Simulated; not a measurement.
# W2Rh6, r2SCAN: a self-consistent calculation at fixed positions

Program: an electronic-structure code (development build), plane waves with its own PAW datasets. The cell is a slab in vacuum. It was generated, and needn't be a real material.

## Input

Lengths are in Å, energies in eV and positions fractional. Keys for the starting density, mixing and convergence are left out.

```yaml
crystal:
  lattice:
    - [7.031034, 0.0, 0.0]
    - [-2.138807, 5.044487, 0.0]
    - [0.0, 0.0, 19.7730953]
  atoms:
    - { symbol: W, position: [0.485405, 0.234083, 0.48601965] }
    - { symbol: W, position: [0.06785, 0.549663, 0.51491244] }
    - { symbol: Rh, position: [0.479876, 0.726262, 0.48816447] }
    - { symbol: Rh, position: [0.785363, 0.142634, 0.42987706] }
    - { symbol: Rh, position: [0.731669, 0.103911, 0.57012294] }
    - { symbol: Rh, position: [0.066388, 0.019772, 0.5099477] }
    - { symbol: Rh, position: [0.73097, 0.614737, 0.56107697] }
    - { symbol: Rh, position: [0.798231, 0.658834, 0.43434634] }
kpoints:
  mp_grid: { grid: [3, 4, 1], shift: [0.5, 0.5, 0.0] }
magnetization:
  spin_polarized: false
scf:
  occupations: { method: fermi_dirac }
  lower_state_search: "off"
hamiltonian:
  pseudopotentials: { kind: paw }
  xc: r2scan
efield:
  axis: 3
  dipole_correction: true
basis:
  ecutwfc: 500
```

## Result

- Free energy: -59274.1154 eV per cell, -7409.2644 eV per atom (its zero depends on the PAW datasets)
- Energy extrapolated to zero smearing: -59273.9140 eV per cell
- Valence electrons: 130
- k-points at the start of the run: 6
- Spin: not polarised

Electrons near each atom are the smooth valence density's integral over a sphere (radii in Å: W 1.40, Rh 1.40). The spheres may overlap, only waves up to 11 Å⁻¹ are summed, and the values aren't ionic charges.

| Atom | Electrons |
|---|---|
| W 1 | 12.16 |
| W 2 | 12.04 |
| Rh 3 | 16.28 |
| Rh 4 | 16.12 |
| Rh 5 | 16.09 |
| Rh 6 | 16.20 |
| Rh 7 | 16.30 |
| Rh 8 | 16.25 |

Long-wave Fourier components of the smooth valence density, as the integral over the cell of the density times exp(-iG·r), in electrons:

| h k l | d, Å | Re | Im |
|---|---|---|---|
| 0 0 1 | 19.773 | -122 | -0.56 |
| 0 0 2 | 9.886 | 101 | 0.89 |
| 0 0 3 | 6.591 | -72.0 | -0.83 |
| 1 0 0 | 6.473 | 2.12 | 45.4 |
| 1 0 1 | 6.152 | -1.07 | -40.5 |
| 1 0 -1 | 6.152 | -2.37 | -39.4 |
| 1 0 2 | 5.416 | -0.47 | 25.5 |
| 1 0 -2 | 5.416 | 1.76 | 24.6 |
| 1 -1 0 | 5.047 | 4.02 | 1.41 |
| 0 1 0 | 5.045 | 4.57 | 6.44 |
| 0 0 4 | 4.943 | 41.5 | 0.39 |
| 1 -1 1 | 4.891 | -4.46 | -1.28 |
| 1 -1 -1 | 4.891 | -4.16 | -0.79 |
| 0 1 1 | 4.888 | -3.94 | -6.47 |

This state isn't known to be the ground state.
